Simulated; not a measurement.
# Ba4Sb4Zn2, a composed functional: a self-consistent calculation at fixed positions

Program: an electronic-structure code (development build), plane waves with its own PAW datasets. The cell is strained, with displaced atoms. It was generated, and needn't be a real material.

## Input

Lengths are in Å, energies in eV and positions fractional. Keys for the starting density, mixing and convergence are left out.

```yaml
crystal:
  lattice:
    - [-0.040137, 0.273575, 6.992558]
    - [7.08353, -3.376347, 3.314175]
    - [7.228841, 3.583028, -3.395681]
  atoms:
    - { symbol: Ba, position: [0.314653, 0.064821, 0.712582] }
    - { symbol: Ba, position: [0.777057, 0.862356, 0.318347] }
    - { symbol: Ba, position: [0.207283, 0.661345, 0.060071] }
    - { symbol: Ba, position: [0.817148, 0.31659, 0.966221] }
    - { symbol: Sb, position: [0.298211, 0.817822, 0.402484] }
    - { symbol: Sb, position: [0.783225, 0.149556, 0.640628] }
    - { symbol: Sb, position: [0.23783, 0.407821, 0.843097] }
    - { symbol: Sb, position: [0.787751, 0.612596, 0.171206] }
    - { symbol: Zn, position: [0.294095, 0.449971, 0.537468] }
    - { symbol: Zn, position: [0.732273, 0.493094, 0.482056] }
kpoints:
  mp_grid: { grid: [4, 3, 3], shift: [0.0, 0.0, 0.0] }
magnetization:
  spin_polarized: false
scf:
  occupations: { method: gaussian, width: 0.0275 }
  lower_state_search: "off"
hamiltonian:
  pseudopotentials: { kind: paw }
  xc: { exchange: { slater: 0.41, pbe: 0.59 }, correlation: pbesol }
basis:
  ecutwfc: 420
```

## Result

- Free energy: -55663.8451 eV per cell, -5566.3845 eV per atom (its zero depends on the PAW datasets)
- Energy extrapolated to zero smearing: -55663.8451 eV per cell
- Valence electrons: 124
- k-points at the start of the run: 19
- Spin: not polarised

Electrons near each atom are the smooth valence density's integral over a sphere (radii in Å: Ba 1.40, Sb 1.40, Zn 1.40). The spheres may overlap, only waves up to 11 Å⁻¹ are summed, and the values aren't ionic charges.

| Atom | Electrons |
|---|---|
| Ba 1 | 7.38 |
| Ba 2 | 7.48 |
| Ba 3 | 7.36 |
| Ba 4 | 7.34 |
| Sb 5 | 13.13 |
| Sb 6 | 13.20 |
| Sb 7 | 13.17 |
| Sb 8 | 13.27 |
| Zn 9 | 11.16 |
| Zn 10 | 11.24 |

Long-wave Fourier components of the smooth valence density, as its integral over the cell times exp(-iG·r), in electrons:

| h k l | d, Å | Re | Im |
|---|---|---|---|
| 0 1 1 | 7.154 | 32.5 | 2.66 |
| 0 0 1 | 6.520 | -17.7 | 2.61 |
| 0 1 0 | 6.366 | -24.3 | 1.18 |
| 1 0 -1 | 6.303 | -5.41 | 1.03 |
| 1 1 0 | 6.238 | 4.22 | 0.04 |
| 1 0 0 | 5.223 | 1.73 | 0.42 |
| 1 1 -1 | 4.829 | 1.47 | 0.04 |
| 1 1 1 | 4.242 | -28.0 | 7.88 |
| 1 -1 -1 | 4.195 | 20.2 | 1.46 |
| 1 0 -2 | 4.058 | -24.2 | -0.33 |
| 0 1 2 | 4.034 | -26.2 | -1.60 |
| 1 -1 -2 | 3.961 | -7.40 | 1.30 |
| 1 2 0 | 3.950 | 22.1 | -7.34 |
| 0 2 1 | 3.925 | -12.1 | 0.87 |

This state isn't known to be the ground state.
